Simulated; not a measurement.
# Ni4Bi7Cu, PBE: a self-consistent calculation at fixed positions

Program: an electronic-structure code (development build), plane waves with its own PAW datasets. The cell is a crystal's, with a point defect. It was generated, and needn't be a real material.

## Input

Lengths are in Å, energies in eV and positions fractional. Keys for the starting density, mixing and convergence are left out.

```yaml
crystal:
  lattice:
    - [-1.095599, 4.007283, 5.446491]
    - [6.248427, -2.052863, -0.046414]
    - [0.977798, 3.830847, -5.337607]
  atoms:
    - { symbol: Ni, position: [0.287549, 0.461592, 0.944242] }
    - { symbol: Ni, position: [0.783599, 0.454699, 0.439528] }
    - { symbol: Ni, position: [0.213568, 0.545741, 0.562366] }
    - { symbol: Ni, position: [0.702939, 0.534762, 0.065759] }
    - { symbol: Bi, position: [0.060023, 0.839536, 0.358681] }
    - { symbol: Bi, position: [0.561398, 0.829587, 0.870237] }
    - { symbol: Bi, position: [0.459726, 0.178228, 0.14897] }
    - { symbol: Bi, position: [0.934269, 0.163125, 0.644446] }
    - { symbol: Bi, position: [0.490153, 0.313458, 0.666198] }
    - { symbol: Bi, position: [0.989753, 0.32359, 0.167204] }
    - { symbol: Cu, position: [0.00479, 0.68017, 0.821923] }
    - { symbol: Bi, position: [0.514365, 0.678729, 0.341151] }
kpoints:
  mp_grid: { grid: [3, 3, 3], shift: [0.0, 0.5, 0.0] }
magnetization:
  spin_polarized: false
scf:
  occupations: { method: fermi_dirac }
  lower_state_search: "off"
hamiltonian:
  pseudopotentials: { kind: paw }
  xc: pbe
basis:
  ecutwfc: 420
```

## Result

- Free energy: -116758.6750 eV per cell, -9729.8896 eV per atom (its zero depends on the PAW datasets)
- Energy extrapolated to zero smearing: -116758.5562 eV per cell
- Valence electrons: 196
- k-points at the start of the run: 14
- Spin: not polarised

Electrons near each atom are the smooth valence density's integral over a sphere (radii in Å: Ni 1.38, Bi 1.40, Cu 1.40). The spheres may overlap, only waves up to 11 Å⁻¹ are summed, and the values aren't ionic charges.

| Atom | Electrons |
|---|---|
| Ni 1 | 17.78 |
| Ni 2 | 17.88 |
| Ni 3 | 17.78 |
| Ni 4 | 17.89 |
| Bi 5 | 12.85 |
| Bi 6 | 12.90 |
| Bi 7 | 12.96 |
| Bi 8 | 12.86 |
| Bi 9 | 12.85 |
| Bi 10 | 12.87 |
| Cu 11 | 18.13 |
| Bi 12 | 12.89 |

Long-wave Fourier components of the smooth valence density, as its integral over the cell times exp(-iG·r), in electrons:

| h k l | d, Å | Re | Im |
|---|---|---|---|
| 0 0 1 | 6.197 | 1.29 | 3.71 |
| 0 1 0 | 6.102 | -63.3 | 3.81 |
| 1 0 0 | 6.014 | 3.14 | 2.41 |
| 1 -1 0 | 5.404 | -2.65 | -5.20 |
| 1 0 -1 | 5.387 | -30.5 | -6.61 |
| 0 1 -1 | 4.753 | 4.07 | 2.74 |
| 1 -1 -1 | 4.487 | 28.4 | 2.98 |
| 0 1 1 | 4.032 | -8.36 | 0.49 |
| 1 -1 1 | 3.756 | -2.33 | -3.48 |
| 1 0 1 | 3.703 | -0.75 | 7.55 |
| 1 1 -1 | 3.703 | 12.0 | 6.04 |
| 1 1 0 | 3.657 | 1.47 | 7.20 |
| 2 -1 -1 | 3.277 | -6.58 | 1.80 |
| 1 0 -2 | 3.273 | -7.78 | -5.85 |

This state isn't known to be the ground state.
